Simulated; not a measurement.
# F9C3Ca2Sr2, LDA: a self-consistent calculation at fixed positions

Program: an electronic-structure code (development build), plane waves with its own PAW datasets. The cell is a crystal's, with a point defect. It was generated, and needn't be a real material.

## Input

Lengths are in Å, energies in eV and positions fractional. Keys for the starting density, mixing and convergence are left out.

```yaml
crystal:
  lattice:
    - [-5.376298, 0.036071, 0.082435]
    - [-0.018935, -6.052841, 3.800061]
    - [-0.099231, 6.046668, 3.790475]
  atoms:
    - { symbol: F, position: [0.491921, 0.883817, 0.275038] }
    - { symbol: F, position: [0.491862, 0.279396, 0.87998] }
    - { symbol: F, position: [0.267347, 0.873303, 0.569513] }
    - { symbol: F, position: [0.738424, 0.566938, 0.877811] }
    - { symbol: F, position: [0.736549, 0.868519, 0.554448] }
    - { symbol: F, position: [0.286535, 0.559406, 0.8615] }
    - { symbol: C, position: [0.518155, 0.870995, 0.478189] }
    - { symbol: F, position: [0.511876, 0.461934, 0.873171] }
    - { symbol: C, position: [0.997856, 0.023845, 0.052818] }
    - { symbol: F, position: [0.999353, 0.204837, 0.406842] }
    - { symbol: F, position: [0.00781, 0.418441, 0.22646] }
    - { symbol: C, position: [0.988654, 0.21582, 0.218574] }
    - { symbol: Ca, position: [0.000974, 0.231555, 0.778841] }
    - { symbol: Ca, position: [0.002237, 0.78492, 0.225025] }
    - { symbol: Sr, position: [0.504436, 0.923766, 0.915436] }
    - { symbol: Sr, position: [0.996073, 0.626062, 0.62564] }
kpoints:
  mp_grid: { grid: [4, 3, 3], shift: [0.5, 0.5, 0.0] }
magnetization:
  spin_polarized: false
scf:
  occupations: { method: fermi_dirac }
  lower_state_search: "off"
hamiltonian:
  pseudopotentials: { kind: paw }
  xc: lda
total_charge: 1
basis:
  ecutwfc: 420
```

## Result

- Free energy: -18292.5871 eV per cell, -1143.2867 eV per atom (its zero depends on the PAW datasets)
- Energy extrapolated to zero smearing: -18292.4787 eV per cell
- Valence electrons: 114
- k-points at the start of the run: 18
- Spin: not polarised

Electrons near each atom are the smooth valence density's integral over a sphere (radii in Å: F 0.96, C 1.06, Ca 1.40, Sr 1.40). The spheres may overlap, only waves up to 11 Å⁻¹ are summed, and the values aren't ionic charges.

| Atom | Electrons |
|---|---|
| F 1 | 6.71 |
| F 2 | 6.92 |
| F 3 | 6.77 |
| F 4 | 6.87 |
| F 5 | 6.91 |
| F 6 | 6.88 |
| C 7 | 4.79 |
| F 8 | 7.38 |
| C 9 | 4.02 |
| F 10 | 6.81 |
| F 11 | 6.76 |
| C 12 | 4.84 |
| Ca 13 | 8.31 |
| Ca 14 | 8.36 |
| Sr 15 | 8.00 |
| Sr 16 | 8.10 |

Long-wave Fourier components of the smooth valence density, as its integral over the cell times exp(-iG·r), in electrons:

| h k l | d, Å | Re | Im |
|---|---|---|---|
| 0 1 0 | 6.434 | 1.41 | 9.47 |
| 0 0 1 | 6.423 | 5.62 | 11.9 |
| 0 1 -1 | 6.049 | -16.4 | 2.81 |
| 1 0 0 | 5.374 | 9.49 | 0.50 |
| 1 0 1 | 4.191 | -12.5 | -15.3 |
| 1 1 0 | 4.164 | -6.74 | -10.8 |
| 1 -1 0 | 4.086 | -5.32 | 10.3 |
| 1 0 -1 | 4.056 | -12.8 | 15.5 |
| 1 -1 1 | 4.045 | 15.3 | 0.31 |
| 1 1 -1 | 3.991 | 14.3 | -0.77 |
| 0 1 1 | 3.794 | -11.2 | -22.4 |
| 0 2 -1 | 3.564 | 1.05 | -13.3 |
| 0 1 -2 | 3.558 | -3.79 | 19.2 |
| 0 2 0 | 3.217 | -2.10 | 15.1 |

This state isn't known to be the ground state.
